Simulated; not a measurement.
# SmFe5, PBE: a self-consistent calculation at fixed positions

Program: an electronic-structure code (development build), plane waves with its own PAW datasets. The cell matches entry 1522578 of the Crystallography Open Database, at 1.040 times its volume per atom.

## Input

Lengths are in Å, energies in eV and positions fractional. Keys for the starting density, mixing and convergence are left out.

```yaml
crystal:
  lattice:
    - [5.02444291, 0.0, 0.0]
    - [-2.51222145, 4.35129924, 0.0]
    - [0.0, 0.0, 4.20391896]
  atoms:
    - { symbol: Sm, position: [0.0, 0.0, 0.0] }
    - { symbol: Fe, position: [0.3333, 0.6667, 0.0] }
    - { symbol: Fe, position: [0.6666, 0.3333, 0.0] }
    - { symbol: Fe, position: [0.5, 0.0, 0.5] }
    - { symbol: Fe, position: [0.5, 0.5, 0.5] }
    - { symbol: Fe, position: [0.0, 0.5, 0.5] }
kpoints:
  mp_grid: { grid: [4, 4, 4], shift: [0.0, 0.0, 0.5] }
magnetization:
  spin_polarized: true
scf:
  occupations: { method: fermi_dirac, width: 0.0396 }
hamiltonian:
  pseudopotentials: { kind: paw }
  xc: pbe
basis:
  ecutwfc: 420
```

## Result

- Free energy: -30646.4139 eV per cell, -5107.7357 eV per atom (its zero depends on the PAW datasets)
- Energy extrapolated to zero smearing: -30646.3800 eV per cell
- Valence electrons: 96
- k-points at the start of the run: 14
- Spin: collinear
- Total spin moment of the cell: about 6.3 μB

Electrons near each atom are the smooth valence density's integral over a sphere (radii in Å: Sm 1.40, Fe 1.40). The spheres may overlap, only waves up to 11 Å⁻¹ are summed, and the values aren't ionic charges. The spin moments are the program's own, from other spheres that don't overlap.

| Atom | Electrons | Spin moment, μB |
|---|---|---|
| Sm 1 | 13.82 | -5.49 |
| Fe 2 | 15.71 | 2.57 |
| Fe 3 | 15.71 | 2.57 |
| Fe 4 | 15.77 | 2.46 |
| Fe 5 | 15.77 | 2.46 |
| Fe 6 | 15.77 | 2.46 |

Long-wave Fourier components of the smooth valence density, as its integral over the cell times exp(-iG·r), in electrons:

| h k l | d, Å | Re | Im |
|---|---|---|---|
| 0 1 0 | 4.351 | -15.4 | 0.00 |
| 1 -1 0 | 4.351 | -15.4 | 0.00 |
| 1 0 0 | 4.351 | -15.4 | 0.00 |
| 0 0 1 | 4.204 | -1.97 | 0.00 |
| 0 1 1 | 3.023 | 8.79 | 0.00 |
| 0 1 -1 | 3.023 | 8.79 | 0.00 |
| 1 0 1 | 3.023 | 8.78 | 0.00 |
| 1 0 -1 | 3.023 | 8.78 | 0.00 |
| 1 -1 1 | 3.023 | 8.78 | 0.00 |
| 1 -1 -1 | 3.023 | 8.78 | 0.00 |
| 1 1 0 | 2.512 | 17.3 | 0.01 |
| 1 -2 0 | 2.512 | 17.3 | 0.01 |
| 2 -1 0 | 2.512 | 17.3 | 0.01 |
| 0 2 0 | 2.176 | 23.9 | 0.00 |

This state isn't known to be the ground state. An open f shell has many self-consistent states, and a run often ends in a higher one.
